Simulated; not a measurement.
# V2Cl4, PBE: a self-consistent calculation at fixed positions

Program: an electronic-structure code (development build), plane waves with its own PAW datasets. The cell is a known structure type with other elements put in, at an estimated volume. It was generated, and needn't be a real material.

## Input

Lengths are in Å, energies in eV and positions fractional. Keys for the starting density, mixing and convergence are left out.

```yaml
crystal:
  lattice:
    - [6.03356112, 0.0, 0.0]
    - [0.0, 6.03356112, 0.0]
    - [0.0, 0.0, 3.96617152]
  atoms:
    - { symbol: V, position: [0.0, 0.0, 0.0], spin: 2.0 }
    - { symbol: V, position: [0.5, 0.5, 0.5], spin: 2.0 }
    - { symbol: Cl, position: [0.304, 0.304, 0.0] }
    - { symbol: Cl, position: [0.696, 0.696, 0.0] }
    - { symbol: Cl, position: [0.804, 0.196, 0.5] }
    - { symbol: Cl, position: [0.196, 0.804, 0.5] }
kpoints:
  mp_grid: { grid: [3, 3, 5], shift: [0.0, 0.0, 0.0] }
magnetization:
  spin_polarized: true
scf:
  occupations: { method: fermi_dirac }
hamiltonian:
  pseudopotentials: { kind: paw }
  xc: pbe
basis:
  ecutwfc: 420
```

## Result

- Free energy: -10149.1787 eV per cell, -1691.5298 eV per atom (its zero depends on the PAW datasets)
- Energy extrapolated to zero smearing: -10149.1710 eV per cell
- Valence electrons: 54
- k-points at the start of the run: 9
- Spin: collinear
- Total spin moment of the cell: about 6.0 μB

Electrons near each atom are the smooth valence density's integral over a sphere (radii in Å: V 1.40, Cl 1.28). The spheres may overlap, only waves up to 11 Å⁻¹ are summed, and the values aren't ionic charges. The spin moments are the program's own, from other spheres that don't overlap.

| Atom | Electrons | Spin moment, μB |
|---|---|---|
| V 1 | 11.72 | 2.55 |
| V 2 | 11.72 | 2.55 |
| Cl 3 | 6.23 | -0.01 |
| Cl 4 | 6.23 | -0.01 |
| Cl 5 | 6.23 | -0.01 |
| Cl 6 | 6.23 | -0.01 |

Long-wave Fourier components of the smooth valence density, as the integral over the cell of the density times exp(-iG·r), in electrons:

| h k l | d, Å | Re | Im |
|---|---|---|---|
| 1 1 0 | 4.266 | 22.2 | 0.00 |
| 1 -1 0 | 4.266 | 22.2 | 0.00 |
| 0 1 1 | 3.314 | 12.4 | 0.00 |
| 0 1 -1 | 3.314 | 12.4 | 0.00 |
| 1 0 1 | 3.314 | 12.4 | 0.00 |
| 1 0 -1 | 3.314 | 12.4 | 0.00 |
| 0 2 0 | 3.017 | 5.85 | 0.00 |
| 2 0 0 | 3.017 | 5.85 | 0.00 |
| 1 1 1 | 2.905 | -11.9 | 0.00 |
| 1 1 -1 | 2.905 | -11.9 | 0.00 |
| 1 -1 1 | 2.905 | 11.9 | 0.00 |
| 1 -1 -1 | 2.905 | 11.9 | 0.00 |
| 1 2 0 | 2.698 | 7.02 | 0.00 |
| 1 -2 0 | 2.698 | -7.02 | 0.00 |

This state isn't known to be the ground state.
